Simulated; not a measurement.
# As4Cl2, r2SCAN: a self-consistent calculation at fixed positions

Program: an electronic-structure code (development build), plane waves with its own PAW datasets. The cell is a known structure type with other elements put in, at an estimated volume. It was generated, and needn't be a real material.

## Input

Lengths are in Å, energies in eV and positions fractional. Keys for the starting density, mixing and convergence are left out.

```yaml
crystal:
  lattice:
    - [3.511444, 0.0, 0.0]
    - [1.755722, -6.190932, 0.0]
    - [0.0, 0.0, -5.517745]
  atoms:
    - { symbol: As, position: [0.4299, 0.1402, 0.8833] }
    - { symbol: As, position: [0.5701, 0.8598, 0.3833] }
    - { symbol: As, position: [0.298, 0.404, 0.1997] }
    - { symbol: As, position: [0.702, 0.596, 0.6997] }
    - { symbol: Cl, position: [0.09314, 0.81372, 0.0] }
    - { symbol: Cl, position: [0.90686, 0.18628, 0.5] }
kpoints:
  mp_grid: { grid: [5, 3, 3], shift: [0.5, 0.0, 0.0] }
magnetization:
  spin_polarized: false
scf:
  occupations: { method: fermi_dirac, width: 0.1089 }
  lower_state_search: "off"
hamiltonian:
  pseudopotentials: { kind: paw }
  xc: r2scan
basis:
  ecutwfc: 500
```

## Result

- Free energy: -21621.3773 eV per cell, -3603.5629 eV per atom (its zero depends on the PAW datasets)
- Energy extrapolated to zero smearing: -21621.3073 eV per cell
- Valence electrons: 74
- k-points at the start of the run: 16
- Spin: not polarised

Electrons near each atom are the smooth valence density's integral over a sphere (radii in Å: As 1.40, Cl 1.28). The spheres may overlap, only waves up to 11 Å⁻¹ are summed, and the values aren't ionic charges.

| Atom | Electrons |
|---|---|
| As 1 | 13.84 |
| As 2 | 13.84 |
| As 3 | 13.79 |
| As 4 | 13.79 |
| Cl 5 | 6.21 |
| Cl 6 | 6.21 |

Long-wave Fourier components of the smooth valence density, as its integral over the cell times exp(-iG·r), in electrons:

| h k l | d, Å | Re | Im |
|---|---|---|---|
| 0 1 0 | 6.191 | -0.44 | 0.00 |
| 0 1 1 | 4.119 | -0.56 | -8.96 |
| 0 1 -1 | 4.119 | 0.56 | -8.96 |
| 1 0 0 | 3.378 | -19.1 | 0.00 |
| 1 1 0 | 3.378 | -19.1 | 0.00 |
| 0 2 0 | 3.095 | -1.66 | 0.00 |
| 1 0 1 | 2.881 | -12.1 | -15.5 |
| 1 0 -1 | 2.881 | 12.1 | -15.5 |
| 1 1 1 | 2.881 | 12.1 | 15.5 |
| 1 1 -1 | 2.881 | -12.1 | 15.5 |
| 0 0 2 | 2.759 | -7.16 | 7.53 |
| 0 2 1 | 2.700 | 28.6 | -3.84 |
| 0 2 -1 | 2.700 | -28.6 | -3.84 |
| 1 2 0 | 2.675 | 8.86 | 0.00 |

This state isn't known to be the ground state.
